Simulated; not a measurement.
# La2O3Pt, a composed functional: a self-consistent calculation at fixed positions

Program: an electronic-structure code (development build), plane waves with its own PAW datasets. The cell is a crystal's, with a point defect. It was generated, and needn't be a real material.

## Input

Lengths are in Å, energies in eV and positions fractional. Keys for the starting density, mixing and convergence are left out.

```yaml
crystal:
  lattice:
    - [4.215548, 0.010309, 0.010606]
    - [-2.098846, 3.587487, 0.015655]
    - [0.016517, 0.037686, 6.538916]
  atoms:
    - { symbol: La, position: [0.370231, 0.681322, 0.250678] }
    - { symbol: La, position: [0.649925, 0.326324, 0.775411] }
    - { symbol: O, position: [0.216665, 0.208729, 0.998728] }
    - { symbol: O, position: [0.769426, 0.991065, 0.003062] }
    - { symbol: O, position: [0.989687, 0.753676, 0.002215] }
    - { symbol: Pt, position: [0.97877, 0.959987, 0.494421] }
kpoints:
  mp_grid: { grid: [5, 5, 3], shift: [0.5, 0.5, 0.0] }
magnetization:
  spin_polarized: false
scf:
  occupations: { method: fermi_dirac }
  lower_state_search: "off"
hamiltonian:
  pseudopotentials: { kind: paw }
  xc: { exchange: { pbe: 0.57, rpbe: 0.43 }, correlation: pbe }
basis:
  ecutwfc: 420
```

## Result

- Free energy: -26738.3352 eV per cell, -4456.3892 eV per atom (its zero depends on the PAW datasets)
- Energy extrapolated to zero smearing: -26738.2793 eV per cell
- Valence electrons: 58
- k-points at the start of the run: 38
- Spin: not polarised

Electrons near each atom are the smooth valence density's integral over a sphere (radii in Å: La 1.40, O 0.95, Pt 1.40). The spheres may overlap, only waves up to 11 Å⁻¹ are summed, and the values aren't ionic charges.

| Atom | Electrons |
|---|---|
| La 1 | 8.46 |
| La 2 | 8.53 |
| O 3 | 5.71 |
| O 4 | 5.74 |
| O 5 | 5.70 |
| Pt 6 | 17.15 |

Long-wave Fourier components of the smooth valence density, as its integral over the cell times exp(-iG·r), in electrons:

| h k l | d, Å | Re | Im |
|---|---|---|---|
| 0 0 1 | 6.538 | 2.12 | -0.82 |
| 1 0 0 | 3.644 | 12.1 | 2.56 |
| 1 -1 0 | 3.628 | 14.2 | -1.64 |
| 0 1 0 | 3.592 | 13.6 | 3.70 |
| 0 0 2 | 3.269 | 16.7 | 2.12 |
| 1 0 1 | 3.197 | -12.7 | -0.60 |
| 1 -1 -1 | 3.175 | -14.3 | 1.13 |
| 1 -1 1 | 3.170 | 1.96 | -0.26 |
| 1 0 -1 | 3.169 | 0.73 | -0.57 |
| 0 1 1 | 3.164 | 2.43 | -3.74 |
| 0 1 -1 | 3.133 | -13.8 | -2.43 |
| 1 0 2 | 2.446 | 16.2 | 1.35 |
| 0 1 2 | 2.432 | 15.9 | 2.37 |
| 1 -1 -2 | 2.431 | 14.3 | -1.69 |

This state isn't known to be the ground state.
